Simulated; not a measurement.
# C3Mo2Nd2, PBE: a self-consistent calculation at fixed positions

Program: an electronic-structure code (development build), plane waves with its own PAW datasets. The cell is a known structure type with other elements put in, then strained and with its atoms displaced. It was generated, and needn't be a real material.

## Input

Lengths are in Å, energies in eV and positions fractional. Keys for the starting density, mixing and convergence are left out.

```yaml
crystal:
  lattice:
    - [0.00023, 3.366739, -0.014155]
    - [5.914983, -1.682967, -0.038678]
    - [2.164242, 0.022584, -5.341713]
  atoms:
    - { symbol: C, position: [0.720337, 0.505075, 0.754174] }
    - { symbol: C, position: [0.225071, 0.456051, 0.279692] }
    - { symbol: C, position: [0.949842, 0.005526, 0.98342] }
    - { symbol: Mo, position: [0.094028, 0.306394, 0.679806] }
    - { symbol: Mo, position: [0.900618, 0.72587, 0.29395] }
    - { symbol: Nd, position: [0.354452, 0.758848, 0.821774] }
    - { symbol: Nd, position: [0.579528, 0.201576, 0.182396] }
kpoints:
  mp_grid: { grid: [6, 4, 4], shift: [0.0, 0.5, 0.0] }
magnetization:
  spin_polarized: true
scf:
  occupations: { method: methfessel_paxton, width: 0.1523 }
hamiltonian:
  pseudopotentials: { kind: paw }
  xc: pbe
total_charge: -1
basis:
  ecutwfc: 420
```

## Result

- Free energy: -25310.8517 eV per cell, -3615.8360 eV per atom (its zero depends on the PAW datasets)
- Energy extrapolated to zero smearing: -25310.8534 eV per cell
- Valence electrons: 69
- k-points at the start of the run: 48
- Spin: collinear
- Total spin moment of the cell: about 6.0 μB

Electrons near each atom are the smooth valence density's integral over a sphere (radii in Å: C 1.06, Mo 1.40, Nd 1.40). The spheres may overlap, only waves up to 11 Å⁻¹ are summed, and the values aren't ionic charges. The spin moments are the program's own, from other spheres that don't overlap.

| Atom | Electrons | Spin moment, μB |
|---|---|---|
| C 1 | 3.88 | -0.03 |
| C 2 | 3.80 | -0.02 |
| C 3 | 4.09 | -0.03 |
| Mo 4 | 13.12 | -0.02 |
| Mo 5 | 12.94 | -0.05 |
| Nd 6 | 11.89 | 2.80 |
| Nd 7 | 11.91 | 2.82 |

Long-wave Fourier components of the smooth valence density, as its integral over the cell times exp(-iG·r), in electrons:

| h k l | d, Å | Re | Im |
|---|---|---|---|
| 0 1 0 | 5.465 | -5.22 | 0.13 |
| 0 0 1 | 5.325 | 4.08 | -0.37 |
| 0 1 1 | 4.854 | 8.04 | -2.06 |
| 0 1 -1 | 3.244 | 4.14 | 4.35 |
| 1 -1 0 | 3.220 | -2.03 | 0.69 |
| 1 0 0 | 3.215 | 5.38 | -1.22 |
| 0 2 1 | 2.929 | -7.50 | -1.64 |
| 1 0 1 | 2.912 | 4.44 | 1.69 |
| 1 -1 -1 | 2.893 | 12.0 | 0.55 |
| 0 1 2 | 2.863 | -10.4 | -1.45 |
| 0 2 0 | 2.732 | -16.3 | 0.62 |
| 0 0 2 | 2.662 | -19.1 | -0.19 |
| 1 -1 1 | 2.636 | -17.1 | -2.72 |
| 1 0 -1 | 2.616 | -14.5 | 0.10 |

This state isn't known to be the ground state. An open f shell has many self-consistent states, and a run often ends in a higher one.
